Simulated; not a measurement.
# In2Na2Sb2, r2SCANh: a self-consistent calculation at fixed positions

Program: an electronic-structure code (development build), plane waves with its own PAW datasets. The cell is a known structure type with other elements put in, at an estimated volume. It was generated, and needn't be a real material.

## Input

Lengths are in Å, energies in eV and positions fractional. Keys for the starting density, mixing and convergence are left out.

```yaml
crystal:
  lattice:
    - [4.815767, 0.0, 0.0]
    - [0.0, 4.815767, 0.0]
    - [0.0, 0.0, 7.907256]
  atoms:
    - { symbol: In, position: [0.0, 0.0, 0.0] }
    - { symbol: In, position: [0.5, 0.5, 0.0] }
    - { symbol: Na, position: [0.5, 0.0, 0.63839] }
    - { symbol: Na, position: [0.0, 0.5, 0.36161] }
    - { symbol: Sb, position: [0.5, 0.0, 0.22429] }
    - { symbol: Sb, position: [0.0, 0.5, 0.77571] }
kpoints:
  mp_grid: { grid: [2, 2, 1], shift: [0, 0, 0] }
magnetization:
  spin_polarized: false
scf:
  occupations: { method: methfessel_paxton, width: 0.0968 }
hamiltonian:
  pseudopotentials: { kind: paw }
  xc: r2scanh
basis:
  ecutwfc: 500
```

## Result

The hybrid ran on the mesh above. Its free energy and density were then corrected to a 4×4×3 mesh, by adding the change that an r2SCAN run showed between the two meshes.

- Free energy: -27200.0897 eV per cell, -4533.3483 eV per atom (its zero depends on the PAW datasets)
- Valence electrons: 74
- k-points at the start of the run: 3
- Spin: not polarised

Electrons near each atom are the smooth valence density's integral over a sphere (radii in Å: In 1.40, Na 1.40, Sb 1.40). The spheres may overlap, only waves up to 11 Å⁻¹ are summed, and the values aren't ionic charges.

| Atom | Electrons |
|---|---|
| In 1 | 11.44 |
| In 2 | 11.44 |
| Na 3 | 8.16 |
| Na 4 | 8.16 |
| Sb 5 | 13.12 |
| Sb 6 | 13.12 |

Long-wave Fourier components of the smooth valence density, as its integral over the cell times exp(-iG·r), in electrons:

| h k l | d, Å | Re | Im |
|---|---|---|---|
| 0 0 1 | 7.907 | 17.2 | 0.00 |
| 0 1 1 | 4.113 | 0.00 | -10.6 |
| 0 1 -1 | 4.113 | 0.00 | 10.6 |
| 1 0 1 | 4.113 | 0.00 | 10.6 |
| 1 0 -1 | 4.113 | 0.00 | -10.6 |
| 0 0 2 | 3.954 | -4.61 | 0.00 |
| 1 1 0 | 3.405 | -16.7 | 0.00 |
| 1 -1 0 | 3.405 | -16.7 | 0.00 |
| 1 1 1 | 3.128 | 21.4 | 0.00 |
| 1 1 -1 | 3.128 | 21.4 | 0.00 |
| 1 -1 1 | 3.128 | 21.4 | 0.00 |
| 1 -1 -1 | 3.128 | 21.4 | 0.00 |
| 0 1 2 | 3.056 | 0.00 | -18.9 |
| 0 1 -2 | 3.056 | 0.00 | 18.9 |

This state isn't known to be the ground state.
